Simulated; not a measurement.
# Cd8Ce4, r2SCAN: a self-consistent calculation at fixed positions

Program: an electronic-structure code (development build), plane waves with its own PAW datasets. The cell is a known structure type with other elements put in, at an estimated volume. It was generated, and needn't be a real material.

## Input

Lengths are in Å, energies in eV and positions fractional. Keys for the starting density, mixing and convergence are left out.

```yaml
crystal:
  lattice:
    - [-2.56610606, 4.02252873, 4.39763354]
    - [5.13221211, 0.0, 0.0]
    - [5.13221211, 8.04505746, -8.79526708]
  atoms:
    - { symbol: Cd, position: [0.205, 0.167, 0.4355] }
    - { symbol: Cd, position: [0.205, 0.167, 0.9355] }
    - { symbol: Cd, position: [0.629, 0.167, 0.1475] }
    - { symbol: Cd, position: [0.629, 0.167, 0.6475] }
    - { symbol: Cd, position: [0.795, 0.833, 0.0645] }
    - { symbol: Cd, position: [0.795, 0.833, 0.5645] }
    - { symbol: Cd, position: [0.371, 0.833, 0.3525] }
    - { symbol: Cd, position: [0.371, 0.833, 0.8525] }
    - { symbol: Ce, position: [0.81, 0.56, 0.345] }
    - { symbol: Ce, position: [0.81, 0.56, 0.845] }
    - { symbol: Ce, position: [0.19, 0.44, 0.155] }
    - { symbol: Ce, position: [0.19, 0.44, 0.655] }
kpoints:
  mp_grid: { grid: [3, 4, 2], shift: [0.5, 0.5, 0.5] }
magnetization:
  spin_polarized: true
scf:
  occupations: { method: fermi_dirac }
hamiltonian:
  pseudopotentials: { kind: paw }
  xc: r2scan
basis:
  ecutwfc: 500
```

## Result

- Free energy: -92507.3359 eV per cell, -7708.9447 eV per atom (its zero depends on the PAW datasets)
- Energy extrapolated to zero smearing: -92507.0971 eV per cell
- Valence electrons: 208
- k-points at the start of the run: 12
- Spin: collinear

Electrons near each atom are the smooth valence density's integral over a sphere (radii in Å: Cd 1.40, Ce 1.40). The spheres may overlap, only waves up to 11 Å⁻¹ are summed, and the values aren't ionic charges. The spin moments are the program's own, from other spheres that don't overlap.

| Atom | Electrons | Spin moment, μB |
|---|---|---|
| Cd 1 | 18.74 | 0.01 |
| Cd 2 | 18.74 | 0.01 |
| Cd 3 | 18.74 | 0.01 |
| Cd 4 | 18.74 | 0.01 |
| Cd 5 | 18.74 | 0.01 |
| Cd 6 | 18.74 | 0.01 |
| Cd 7 | 18.74 | 0.01 |
| Cd 8 | 18.74 | 0.01 |
| Ce 9 | 9.21 | 1.25 |
| Ce 10 | 9.21 | 1.25 |
| Ce 11 | 9.21 | 1.25 |
| Ce 12 | 9.21 | 1.25 |

Long-wave Fourier components of the smooth valence density, as the integral over the cell of the density times exp(-iG·r), in electrons:

| h k l | d, Å | Re | Im |
|---|---|---|---|
| 0 0 2 | 5.936 | 16.0 | 0.00 |
| 1 0 0 | 5.936 | -16.0 | 0.00 |
| 0 1 0 | 4.433 | 38.3 | 0.00 |
| 1 -1 -2 | 4.433 | 38.3 | 0.00 |
| 1 0 -2 | 4.398 | -44.9 | 0.00 |
| 1 0 2 | 4.022 | 85.9 | 0.00 |
| 0 1 -2 | 3.084 | 35.4 | 0.00 |
| 1 1 0 | 3.084 | -35.4 | 0.00 |
| 1 -1 -4 | 3.084 | 35.4 | 0.00 |
| 2 -1 -2 | 3.084 | -35.3 | 0.00 |
| 0 1 4 | 2.979 | 64.0 | 0.00 |
| 1 -1 2 | 2.979 | 64.0 | 0.00 |
| 2 -1 0 | 2.979 | 64.1 | 0.00 |
| 1 1 2 | 2.979 | 64.1 | 0.00 |

This state isn't known to be the ground state. An open f shell has many self-consistent states, and a run often ends in a higher one.
